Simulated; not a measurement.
# Al11P12, r2SCAN: a self-consistent calculation at fixed positions

Program: an electronic-structure code (development build), plane waves with its own PAW datasets. The cell is a crystal's, with a point defect. It was generated, and needn't be a real material.

## Input

Lengths are in Å, energies in eV and positions fractional. Keys for the starting density, mixing and convergence are left out.

```yaml
crystal:
  lattice:
    - [0.0, 5.53600452, 5.53600452]
    - [5.53600452, 0.0, 5.53600452]
    - [8.30400679, 8.30400679, 0.0]
  atoms:
    - { symbol: Al, position: [0.0, 0.0, 0.333333333] }
    - { symbol: Al, position: [0.0, 0.0, 0.666666667] }
    - { symbol: Al, position: [0.0, 0.5, 0.0] }
    - { symbol: Al, position: [0.0, 0.5, 0.333333333] }
    - { symbol: Al, position: [0.0, 0.5, 0.666666667] }
    - { symbol: Al, position: [0.5, 0.0, 0.0] }
    - { symbol: Al, position: [0.5, 0.0, 0.333333333] }
    - { symbol: Al, position: [0.5, 0.0, 0.666666667] }
    - { symbol: Al, position: [0.5, 0.5, 0.0] }
    - { symbol: Al, position: [0.5, 0.5, 0.333333333] }
    - { symbol: Al, position: [0.5, 0.5, 0.666666667] }
    - { symbol: P, position: [0.125, 0.125, 0.083333333], spin: 0.5 }
    - { symbol: P, position: [0.125, 0.125, 0.416666667] }
    - { symbol: P, position: [0.125, 0.125, 0.75], spin: 0.5 }
    - { symbol: P, position: [0.125, 0.625, 0.083333333], spin: 0.5 }
    - { symbol: P, position: [0.125, 0.625, 0.416666667] }
    - { symbol: P, position: [0.125, 0.625, 0.75] }
    - { symbol: P, position: [0.625, 0.125, 0.083333333], spin: 0.5 }
    - { symbol: P, position: [0.625, 0.125, 0.416666667] }
    - { symbol: P, position: [0.625, 0.125, 0.75] }
    - { symbol: P, position: [0.625, 0.625, 0.083333333] }
    - { symbol: P, position: [0.625, 0.625, 0.416666667] }
    - { symbol: P, position: [0.625, 0.625, 0.75] }
kpoints:
  mp_grid: { grid: [3, 3, 2], shift: [0.0, 0.0, 0.0] }
magnetization:
  spin_polarized: true
scf:
  occupations: { method: fermi_dirac }
hamiltonian:
  pseudopotentials: { kind: paw }
  xc: r2scan
basis:
  ecutwfc: 500
total_charge: -1
```

## Result

- Free energy: -15062.3764 eV per cell, -654.8859 eV per atom (its zero depends on the PAW datasets)
- Energy extrapolated to zero smearing: -15062.3341 eV per cell
- Valence electrons: 94
- k-points at the start of the run: 8
- Spin: collinear
- Total spin moment of the cell: about 1.8 μB

Electrons near each atom are the smooth valence density's integral over a sphere (radii in Å: Al 1.40, P 1.39). The spheres may overlap, only waves up to 11 Å⁻¹ are summed, and the values aren't ionic charges. The spin moments are the program's own, from other spheres that don't overlap.

| Atom | Electrons | Spin moment, μB |
|---|---|---|
| Al 1 | 2.24 | 0.00 |
| Al 2 | 2.24 | 0.00 |
| Al 3 | 2.23 | 0.00 |
| Al 4 | 2.23 | 0.00 |
| Al 5 | 2.24 | 0.00 |
| Al 6 | 2.23 | 0.00 |
| Al 7 | 2.23 | 0.00 |
| Al 8 | 2.24 | 0.00 |
| Al 9 | 2.23 | 0.00 |
| Al 10 | 2.23 | 0.00 |
| Al 11 | 2.24 | 0.00 |
| P 12 | 4.51 | 0.25 |
| P 13 | 4.75 | 0.04 |
| P 14 | 4.54 | 0.18 |
| P 15 | 4.52 | 0.24 |
| P 16 | 4.76 | 0.01 |
| P 17 | 4.76 | 0.00 |
| P 18 | 4.52 | 0.24 |
| P 19 | 4.76 | 0.01 |
| P 20 | 4.76 | 0.00 |
| P 21 | 4.76 | 0.00 |
| P 22 | 4.76 | 0.00 |
| P 23 | 4.76 | 0.00 |

Long-wave Fourier components of the smooth valence density, as its integral over the cell times exp(-iG·r), in electrons:

| h k l | d, Å | Re | Im |
|---|---|---|---|
| 0 0 1 | 9.589 | -2.41 | 0.01 |
| 1 1 1 | 6.780 | -2.03 | 0.04 |
| 0 1 1 | 6.392 | -1.98 | 0.01 |
| 1 0 1 | 6.392 | -1.98 | 0.01 |
| 0 1 0 | 6.392 | -1.91 | -0.10 |
| 1 0 0 | 6.392 | -1.91 | -0.10 |
| 1 1 2 | 5.536 | -1.72 | 0.09 |
| 1 1 0 | 5.536 | -1.78 | -0.03 |
| 0 0 2 | 4.794 | -1.46 | -0.12 |
| 0 1 2 | 4.651 | -1.47 | 0.03 |
| 1 0 2 | 4.651 | -1.47 | 0.03 |
| 0 1 -1 | 4.651 | -1.40 | -0.03 |
| 1 0 -1 | 4.651 | -1.40 | -0.03 |
| 1 1 3 | 3.914 | -0.98 | 0.02 |

This state isn't known to be the ground state.
